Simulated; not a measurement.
# Na6Fe2S6O2, PBE: a self-consistent calculation at fixed positions

Program: an electronic-structure code (development build), plane waves with its own PAW datasets. The cell is a known structure type with other elements put in, at an estimated volume. It was generated, and needn't be a real material.

## Input

Lengths are in Å, energies in eV and positions fractional. Keys for the starting density, mixing and convergence are left out.

```yaml
crystal:
  lattice:
    - [4.845785, 5.971053, 0.0]
    - [4.845785, -5.971053, 0.0]
    - [0.0, 0.0, -5.899373]
  atoms:
    - { symbol: Na, position: [0.88164, 0.11836, 0.0] }
    - { symbol: Na, position: [0.11836, 0.88164, 0.5] }
    - { symbol: Na, position: [0.41331, 0.17341, 0.01965] }
    - { symbol: Na, position: [0.58669, 0.82659, 0.51965] }
    - { symbol: Na, position: [0.82659, 0.58669, 0.01965] }
    - { symbol: Na, position: [0.17341, 0.41331, 0.51965] }
    - { symbol: Fe, position: [0.7036, 0.2964, 0.4211] }
    - { symbol: Fe, position: [0.2964, 0.7036, 0.9211] }
    - { symbol: S, position: [0.8818, 0.1182, 0.51733] }
    - { symbol: S, position: [0.1182, 0.8818, 0.01733] }
    - { symbol: S, position: [0.56597, 0.81379, 0.0361] }
    - { symbol: S, position: [0.43403, 0.18621, 0.5361] }
    - { symbol: S, position: [0.18621, 0.43403, 0.0361] }
    - { symbol: S, position: [0.81379, 0.56597, 0.5361] }
    - { symbol: O, position: [0.69877, 0.30123, 0.137] }
    - { symbol: O, position: [0.30123, 0.69877, 0.637] }
kpoints:
  mp_grid: { grid: [3, 3, 3], shift: [0.5, 0.5, 0.5] }
magnetization:
  spin_polarized: false
scf:
  occupations: { method: gaussian, width: 0.0699 }
  lower_state_search: "off"
hamiltonian:
  pseudopotentials: { kind: paw }
  xc: pbe
basis:
  ecutwfc: 420
```

## Result

- Free energy: -24435.4868 eV per cell, -1527.2179 eV per atom (its zero depends on the PAW datasets)
- Energy extrapolated to zero smearing: -24435.4489 eV per cell
- Valence electrons: 134
- k-points at the start of the run: 8
- Spin: not polarised

Electrons near each atom are the smooth valence density's integral over a sphere (radii in Å: Na 1.40, Fe 1.40, S 1.32, O 0.95). The spheres may overlap, only waves up to 11 Å⁻¹ are summed, and the values aren't ionic charges.

| Atom | Electrons |
|---|---|
| Na 1 | 8.27 |
| Na 2 | 8.27 |
| Na 3 | 8.28 |
| Na 4 | 8.28 |
| Na 5 | 8.28 |
| Na 6 | 8.28 |
| Fe 7 | 16.65 |
| Fe 8 | 16.65 |
| S 9 | 5.30 |
| S 10 | 5.30 |
| S 11 | 5.27 |
| S 12 | 5.27 |
| S 13 | 5.27 |
| S 14 | 5.27 |
| O 15 | 5.64 |
| O 16 | 5.64 |

Long-wave Fourier components of the smooth valence density, as its integral over the cell times exp(-iG·r), in electrons:

| h k l | d, Å | Re | Im |
|---|---|---|---|
| 0 1 0 | 7.525 | -4.31 | 0.00 |
| 1 0 0 | 7.525 | -4.31 | 0.00 |
| 1 -1 0 | 5.971 | -28.6 | 0.00 |
| 1 1 0 | 4.846 | 23.2 | 0.00 |
| 0 1 1 | 4.643 | -19.1 | 10.5 |
| 0 1 -1 | 4.643 | 19.1 | 10.5 |
| 1 0 1 | 4.643 | 19.1 | -10.5 |
| 1 0 -1 | 4.643 | -19.1 | -10.5 |
| 1 -1 1 | 4.197 | -12.6 | 1.51 |
| 1 -1 -1 | 4.197 | 12.6 | 1.51 |
| 0 2 0 | 3.763 | -28.8 | 0.00 |
| 2 0 0 | 3.763 | -28.8 | 0.00 |
| 1 -2 0 | 3.682 | 22.6 | 0.00 |
| 2 -1 0 | 3.682 | 22.6 | 0.00 |

This state isn't known to be the ground state.
